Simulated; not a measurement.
# Fe4S8, a composed functional: a self-consistent calculation at fixed positions

Program: an electronic-structure code (development build), plane waves with its own PAW datasets. The cell matches entry 1544891 of the Crystallography Open Database, at 0.982 times its volume per atom.

## Input

Lengths are in Å, energies in eV and positions fractional. Keys for the starting density, mixing and convergence are left out.

```yaml
crystal:
  lattice:
    - [5.383802, 0.0, 0.0]
    - [0.0, 5.383802, 0.0]
    - [0.0, 0.0, 5.383802]
  atoms:
    - { symbol: Fe, position: [0.0, 0.0, 0.5] }
    - { symbol: Fe, position: [0.5, 0.0, 0.0] }
    - { symbol: Fe, position: [0.5, 0.5, 0.5] }
    - { symbol: Fe, position: [0.0, 0.5, 0.0] }
    - { symbol: S, position: [0.1152, 0.3848, 0.6152] }
    - { symbol: S, position: [0.3848, 0.6152, 0.1152] }
    - { symbol: S, position: [0.6152, 0.1152, 0.3848] }
    - { symbol: S, position: [0.8848, 0.8848, 0.8848] }
    - { symbol: S, position: [0.8848, 0.6152, 0.3848] }
    - { symbol: S, position: [0.6152, 0.3848, 0.8848] }
    - { symbol: S, position: [0.3848, 0.8848, 0.6152] }
    - { symbol: S, position: [0.1152, 0.1152, 0.1152] }
kpoints:
  mp_grid: { grid: [4, 4, 4], shift: [0.0, 0.0, 0.0] }
magnetization:
  spin_polarized: false
scf:
  occupations: { method: fermi_dirac, width: 0.0207 }
  lower_state_search: "off"
hamiltonian:
  pseudopotentials: { kind: paw }
  xc: { exchange: { b88: 0.18, rpw86: 0.82 }, correlation: pbesol }
basis:
  ecutwfc: 420
```

## Result

- Free energy: -25369.3365 eV per cell, -2114.1114 eV per atom (its zero depends on the PAW datasets)
- Energy extrapolated to zero smearing: -25369.3365 eV per cell
- Valence electrons: 112
- k-points at the start of the run: 11
- Spin: not polarised

Electrons near each atom are the smooth valence density's integral over a sphere (radii in Å: Fe 1.40, S 1.32). The spheres may overlap, only waves up to 11 Å⁻¹ are summed, and the values aren't ionic charges.

| Atom | Electrons |
|---|---|
| Fe 1 | 16.57 |
| Fe 2 | 16.57 |
| Fe 3 | 16.57 |
| Fe 4 | 16.57 |
| S 5 | 5.68 |
| S 6 | 5.68 |
| S 7 | 5.68 |
| S 8 | 5.68 |
| S 9 | 5.68 |
| S 10 | 5.68 |
| S 11 | 5.68 |
| S 12 | 5.68 |

Long-wave Fourier components of the smooth valence density, as its integral over the cell times exp(-iG·r), in electrons:

| h k l | d, Å | Re | Im |
|---|---|---|---|
| 1 1 1 | 3.108 | -37.8 | 0.00 |
| 1 1 -1 | 3.108 | -37.8 | 0.00 |
| 1 -1 1 | 3.108 | -37.8 | 0.00 |
| 1 -1 -1 | 3.108 | -37.8 | 0.00 |
| 0 0 2 | 2.692 | 45.2 | 0.00 |
| 0 2 0 | 2.692 | 45.2 | 0.00 |
| 2 0 0 | 2.692 | 45.2 | 0.00 |
| 0 2 1 | 2.408 | -8.49 | 0.00 |
| 0 2 -1 | 2.408 | 8.49 | 0.00 |
| 1 0 2 | 2.408 | -8.49 | 0.00 |
| 1 0 -2 | 2.408 | 8.49 | 0.00 |
| 2 1 0 | 2.408 | -8.49 | 0.00 |
| 2 -1 0 | 2.408 | 8.49 | 0.00 |
| 1 1 2 | 2.198 | -4.93 | 0.00 |

This state isn't known to be the ground state.
